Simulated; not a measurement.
# O6Ba2MoMn, PBEsol: a self-consistent calculation at fixed positions

Program: an electronic-structure code (development build), plane waves with its own PAW datasets. The cell is a slab in vacuum. It was generated, and needn't be a real material.

## Input

Lengths are in Å, energies in eV and positions fractional. Keys for the starting density, mixing and convergence are left out.

```yaml
crystal:
  lattice:
    - [5.818673, 0.0, 0.0]
    - [-2.853858, -5.02315, 0.0]
    - [0.0, 0.0, 12.474815]
  atoms:
    - { symbol: O, position: [0.063488, 0.993246, 0.334798] }
    - { symbol: O, position: [0.409862, 0.142601, 0.134639] }
    - { symbol: O, position: [0.406533, 0.609165, 0.13961] }
    - { symbol: O, position: [0.039893, 0.46588, 0.36724] }
    - { symbol: O, position: [0.605023, 0.937474, 0.334789] }
    - { symbol: O, position: [0.833686, 0.563433, 0.149955] }
    - { symbol: Ba, position: [0.555944, 0.461124, 0.324233] }
    - { symbol: Ba, position: [0.919366, 0.111292, 0.134414] }
    - { symbol: Mo, position: [0.491146, 0.42095, 0.05] }
    - { symbol: Mn, position: [0.23439, 0.775678, 0.243047] }
kpoints:
  mp_grid: { grid: [4, 4, 1], shift: [0.5, 0.0, 0.0] }
magnetization:
  spin_polarized: false
scf:
  occupations: { method: fermi_dirac }
  lower_state_search: "off"
hamiltonian:
  pseudopotentials: { kind: paw }
  xc: pbesol
basis:
  ecutwfc: 420
```

## Result

- Free energy: -23849.7122 eV per cell, -2384.9712 eV per atom (its zero depends on the PAW datasets)
- Energy extrapolated to zero smearing: -23849.4722 eV per cell
- Valence electrons: 85
- k-points at the start of the run: 8
- Spin: not polarised

Electrons near each atom are the smooth valence density's integral over a sphere (radii in Å: O 0.95, Ba 1.40, Mo 1.40, Mn 1.40). The spheres may overlap, only waves up to 11 Å⁻¹ are summed, and the values aren't ionic charges.

| Atom | Electrons |
|---|---|
| O 1 | 5.34 |
| O 2 | 5.68 |
| O 3 | 5.70 |
| O 4 | 5.30 |
| O 5 | 5.35 |
| O 6 | 5.52 |
| Ba 7 | 7.38 |
| Ba 8 | 7.37 |
| Mo 9 | 13.40 |
| Mn 10 | 14.07 |

Long-wave Fourier components of the smooth valence density, as its integral over the cell times exp(-iG·r), in electrons:

| h k l | d, Å | Re | Im |
|---|---|---|---|
| 0 0 1 | 12.475 | 16.3 | -62.4 |
| 0 0 2 | 6.237 | -18.8 | -10.5 |
| 1 0 0 | 5.059 | -10.2 | -9.40 |
| 0 1 0 | 5.023 | -9.48 | 4.26 |
| 1 -1 0 | 5.011 | 2.71 | -6.35 |
| 1 0 1 | 4.688 | -21.0 | 2.37 |
| 1 0 -1 | 4.688 | -2.90 | -4.19 |
| 0 1 1 | 4.660 | 0.62 | -3.60 |
| 0 1 -1 | 4.660 | -17.0 | -8.25 |
| 1 -1 1 | 4.650 | 6.10 | -1.10 |
| 1 -1 -1 | 4.650 | 14.0 | -9.95 |
| 0 0 3 | 4.158 | 5.90 | -8.96 |
| 1 0 2 | 3.929 | -7.77 | 17.3 |
| 1 0 -2 | 3.929 | -5.40 | 0.06 |

This state isn't known to be the ground state.
